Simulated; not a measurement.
# Cs4S4Mn2, CAM-B3LYP: a self-consistent calculation at fixed positions

Program: an electronic-structure code (development build), plane waves with its own PAW datasets. The cell is a known structure type with other elements put in, at an estimated volume. It was generated, and needn't be a real material.

## Input

Lengths are in Å, energies in eV and positions fractional. Keys for the starting density, mixing and convergence are left out.

```yaml
crystal:
  lattice:
    - [0.0, 0.0, 6.866711]
    - [7.659283, 0.0, 0.0]
    - [3.829642, 7.309166, -3.433356]
  atoms:
    - { symbol: Cs, position: [0.14641, 0.18569, 0.29282] }
    - { symbol: Cs, position: [0.85359, 0.81431, 0.70718] }
    - { symbol: Cs, position: [0.35359, 0.47851, 0.70718] }
    - { symbol: Cs, position: [0.64641, 0.52149, 0.29282] }
    - { symbol: S, position: [0.89905, 0.28505, 0.7981] }
    - { symbol: S, position: [0.10095, 0.71495, 0.2019] }
    - { symbol: S, position: [0.60095, 0.08315, 0.2019] }
    - { symbol: S, position: [0.39905, 0.91685, 0.7981] }
    - { symbol: Mn, position: [0.25, 0.0, 0.0] }
    - { symbol: Mn, position: [0.75, 0.0, 0.0] }
kpoints:
  mp_grid: { grid: [2, 2, 2], shift: [0, 0, 0] }
magnetization:
  spin_polarized: false
scf:
  occupations: { method: fermi_dirac }
hamiltonian:
  pseudopotentials: { kind: paw }
  xc: cam_b3lyp
basis:
  ecutwfc: 420
```

## Result

The hybrid ran on the mesh above. Its free energy and density were then corrected to a 3×3×3 mesh, by adding the change that a BLYP run showed between the two meshes.

- Free energy: -34220.5173 eV per cell, -3422.0517 eV per atom (its zero depends on the PAW datasets)
- Valence electrons: 90
- k-points at the start of the run: 5
- Spin: not polarised

Electrons near each atom are the smooth valence density's integral over a sphere (radii in Å: Cs 1.40, S 1.32, Mn 1.40). The spheres may overlap, only waves up to 11 Å⁻¹ are summed, and the values aren't ionic charges.

| Atom | Electrons |
|---|---|
| Cs 1 | 6.67 |
| Cs 2 | 6.67 |
| Cs 3 | 6.67 |
| Cs 4 | 6.67 |
| S 5 | 5.22 |
| S 6 | 5.22 |
| S 7 | 5.22 |
| S 8 | 5.22 |
| Mn 9 | 13.83 |
| Mn 10 | 13.83 |

Long-wave Fourier components of the smooth valence density, as its integral over the cell times exp(-iG·r), in electrons:

| h k l | d, Å | Re | Im |
|---|---|---|---|
| 0 0 1 | 7.309 | 26.7 | 0.00 |
| 0 1 0 | 6.784 | 26.0 | 0.00 |
| 0 1 1 | 6.784 | 26.0 | 0.00 |
| 1 1 1 | 4.190 | -1.90 | 0.00 |
| 1 1 -1 | 4.190 | 1.90 | 0.00 |
| 1 -1 0 | 4.190 | 1.90 | 0.00 |
| 1 -1 -2 | 4.190 | -1.90 | 0.00 |
| 0 1 2 | 4.111 | 30.4 | 0.00 |
| 0 1 -1 | 4.111 | 30.4 | 0.00 |
| 0 2 1 | 3.830 | 3.88 | 0.00 |
| 0 0 2 | 3.655 | -3.40 | 0.00 |
| 2 0 -1 | 3.433 | 6.25 | 0.00 |
| 0 2 0 | 3.392 | 21.2 | 0.00 |
| 0 2 2 | 3.392 | 21.2 | 0.00 |

A later search on this cell and these settings reached a state 76 meV per atom lower, so the state above isn't the ground state.
